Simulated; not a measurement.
# BeCo, PBE: a self-consistent calculation at fixed positions

Program: an electronic-structure code (development build), plane waves with its own PAW datasets. The cell is a slab in vacuum. It was generated, and needn't be a real material.

## Input

Lengths are in Å, energies in eV and positions fractional. Keys for the starting density, mixing and convergence are left out.

```yaml
crystal:
  lattice:
    - [2.547132, 0.0, 0.0]
    - [-0.019717, -2.522527, 0.0]
    - [0.0, 0.0, 12.09133]
  atoms:
    - { symbol: Be, position: [0.026293, 0.041125, 0.073153] }
    - { symbol: Co, position: [0.469059, 0.470995, 0.161089] }
kpoints:
  mp_grid: { grid: [7, 7, 1], shift: [0.0, 0.0, 0.0] }
magnetization:
  spin_polarized: false
scf:
  occupations: { method: fermi_dirac }
  lower_state_search: "off"
hamiltonian:
  pseudopotentials: { kind: paw }
  xc: pbe
basis:
  ecutwfc: 420
```

## Result

- Free energy: -5217.1932 eV per cell, -2608.5966 eV per atom (its zero depends on the PAW datasets)
- Energy extrapolated to zero smearing: -5217.1529 eV per cell
- Valence electrons: 19
- k-points at the start of the run: 25
- Spin: not polarised

Electrons near each atom are the smooth valence density's integral over a sphere (radii in Å: Be 1.31, Co 1.39). The spheres may overlap, only waves up to 11 Å⁻¹ are summed, and the values aren't ionic charges.

| Atom | Electrons |
|---|---|
| Be 1 | 2.61 |
| Co 2 | 16.95 |

Long-wave Fourier components of the smooth valence density, as its integral over the cell times exp(-iG·r), in electrons:

| h k l | d, Å | Re | Im |
|---|---|---|---|
| 0 0 1 | 12.091 | 10.5 | -15.0 |
| 0 0 2 | 6.046 | -5.95 | -15.3 |
| 0 0 3 | 4.030 | -14.1 | -2.69 |
| 0 0 4 | 3.023 | -8.24 | 9.28 |
| 1 0 0 | 2.547 | -10.9 | -2.29 |
| 0 1 0 | 2.522 | -10.9 | -2.17 |
| 1 0 1 | 2.492 | -7.61 | 7.96 |
| 1 0 -1 | 2.492 | -3.82 | -10.4 |
| 0 1 1 | 2.469 | -7.49 | 7.99 |
| 0 1 -1 | 2.469 | -3.92 | -10.3 |
| 0 0 5 | 2.418 | 3.34 | 10.3 |
| 1 0 2 | 2.347 | 2.66 | 10.3 |
| 1 0 -2 | 2.347 | 6.56 | -8.49 |
| 0 1 2 | 2.328 | 2.74 | 10.2 |

This state isn't known to be the ground state.
